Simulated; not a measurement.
# O3SrHf, PBE: a self-consistent calculation at fixed positions

Program: an electronic-structure code (development build), plane waves with its own PAW datasets. The cell is disordered. It was generated, and needn't be a real material.

## Input

Lengths are in Å, energies in eV and positions fractional. Keys for the starting density, mixing and convergence are left out.

```yaml
crystal:
  lattice:
    - [3.30177, -0.14562, 0.048724]
    - [0.362999, 4.839235, 0.072002]
    - [-0.456553, 0.347381, 4.581644]
  atoms:
    - { symbol: O, position: [0.500905, 0.733498, 0.25002] }
    - { symbol: O, position: [0.777486, 0.346081, 0.025855] }
    - { symbol: O, position: [0.993801, 0.660166, 0.242264] }
    - { symbol: Sr, position: [0.226018, 0.649409, 0.758698] }
    - { symbol: Hf, position: [0.328662, 0.180693, 0.353018] }
kpoints:
  mp_grid: { grid: [6, 4, 4], shift: [0.5, 0.0, 0.5] }
magnetization:
  spin_polarized: false
scf:
  occupations: { method: fermi_dirac, width: 0.0122 }
  lower_state_search: "off"
hamiltonian:
  pseudopotentials: { kind: paw }
  xc: pbe
basis:
  ecutwfc: 420
```

## Result

- Free energy: -20963.4339 eV per cell, -4192.6868 eV per atom (its zero depends on the PAW datasets)
- Energy extrapolated to zero smearing: -20963.4328 eV per cell
- Valence electrons: 54
- k-points at the start of the run: 48
- Spin: not polarised

Electrons near each atom are the smooth valence density's integral over a sphere (radii in Å: O 0.95, Sr 1.40, Hf 1.40). The spheres may overlap, only waves up to 11 Å⁻¹ are summed, and the values aren't ionic charges.

| Atom | Electrons |
|---|---|
| O 1 | 5.60 |
| O 2 | 5.58 |
| O 3 | 5.59 |
| Sr 4 | 8.29 |
| Hf 5 | 23.74 |

Long-wave Fourier components of the smooth valence density, as the integral over the cell of the density times exp(-iG·r), in electrons:

| h k l | d, Å | Re | Im |
|---|---|---|---|
| 0 1 0 | 4.833 | -1.49 | -8.70 |
| 0 0 1 | 4.583 | -6.91 | -21.5 |
| 0 1 1 | 3.477 | -17.8 | 0.70 |
| 1 0 0 | 3.290 | -6.94 | -16.2 |
| 0 1 -1 | 3.192 | 1.73 | 12.2 |
| 1 0 -1 | 2.795 | 12.1 | 5.79 |
| 1 1 0 | 2.770 | -12.1 | 0.30 |
| 1 -1 0 | 2.672 | 0.47 | -11.9 |
| 1 0 1 | 2.565 | -1.17 | 18.2 |
| 1 -1 -1 | 2.440 | 1.87 | 13.5 |
| 0 2 0 | 2.417 | -17.1 | -15.2 |
| 1 1 -1 | 2.400 | 14.1 | -18.2 |
| 1 1 1 | 2.343 | 8.56 | 12.3 |
| 0 0 2 | 2.292 | -10.3 | 12.4 |

This state isn't known to be the ground state.
